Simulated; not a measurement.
# AlAs, r2SCANh: a self-consistent calculation at fixed positions

Program: an electronic-structure code (development build), plane waves with its own PAW datasets. The cell is a known structure type with other elements put in, at an estimated volume. It was generated, and needn't be a real material.

## Input

Lengths are in Å, energies in eV and positions fractional. Keys for the starting density, mixing and convergence are left out.

```yaml
crystal:
  lattice:
    - [0.0, 2.666586, 2.666586]
    - [2.666586, 0.0, 2.666586]
    - [2.666586, 2.666586, 0.0]
  atoms:
    - { symbol: Al, position: [0.0, 0.0, 0.0] }
    - { symbol: As, position: [0.5, 0.5, 0.5] }
kpoints:
  mp_grid: { grid: [4, 4, 4], shift: [0, 0, 0] }
magnetization:
  spin_polarized: false
scf:
  occupations: { method: fermi_dirac, width: 0.0957 }
hamiltonian:
  pseudopotentials: { kind: paw }
  xc: r2scanh
basis:
  ecutwfc: 500
```

## Result

The hybrid ran on the mesh above. Its free energy and density were then corrected to a 6×6×6 mesh, by adding the change that an r2SCAN run showed between the two meshes.

- Free energy: -5405.0668 eV per cell, -2702.5334 eV per atom (its zero depends on the PAW datasets)
- Valence electrons: 18
- k-points at the start of the run: 8
- Spin: not polarised

Electrons near each atom are the smooth valence density's integral over a sphere (radii in Å: Al 1.40, As 1.40). The spheres may overlap, only waves up to 11 Å⁻¹ are summed, and the values aren't ionic charges.

| Atom | Electrons |
|---|---|
| Al 1 | 1.95 |
| As 2 | 14.24 |

Long-wave Fourier components of the smooth valence density, as the integral over the cell of the density times exp(-iG·r), in electrons:

| h k l | d, Å | Re | Im |
|---|---|---|---|
| 0 0 1 | 3.079 | -9.79 | 0.00 |
| 0 1 0 | 3.079 | -9.79 | 0.00 |
| 1 0 0 | 3.079 | -9.79 | 0.00 |
| 1 1 1 | 3.079 | -9.79 | 0.00 |
| 0 1 1 | 2.667 | 9.44 | 0.00 |
| 1 0 1 | 2.667 | 9.44 | 0.00 |
| 1 1 0 | 2.667 | 9.44 | 0.00 |
| 0 1 -1 | 1.886 | 6.51 | 0.00 |
| 1 0 -1 | 1.886 | 6.51 | 0.00 |
| 1 1 2 | 1.886 | 6.51 | 0.00 |
| 1 2 1 | 1.886 | 6.51 | 0.00 |
| 1 -1 0 | 1.886 | 6.51 | 0.00 |
| 2 1 1 | 1.886 | 6.51 | 0.00 |
| 0 1 2 | 1.608 | -5.67 | 0.00 |

This state isn't known to be the ground state.
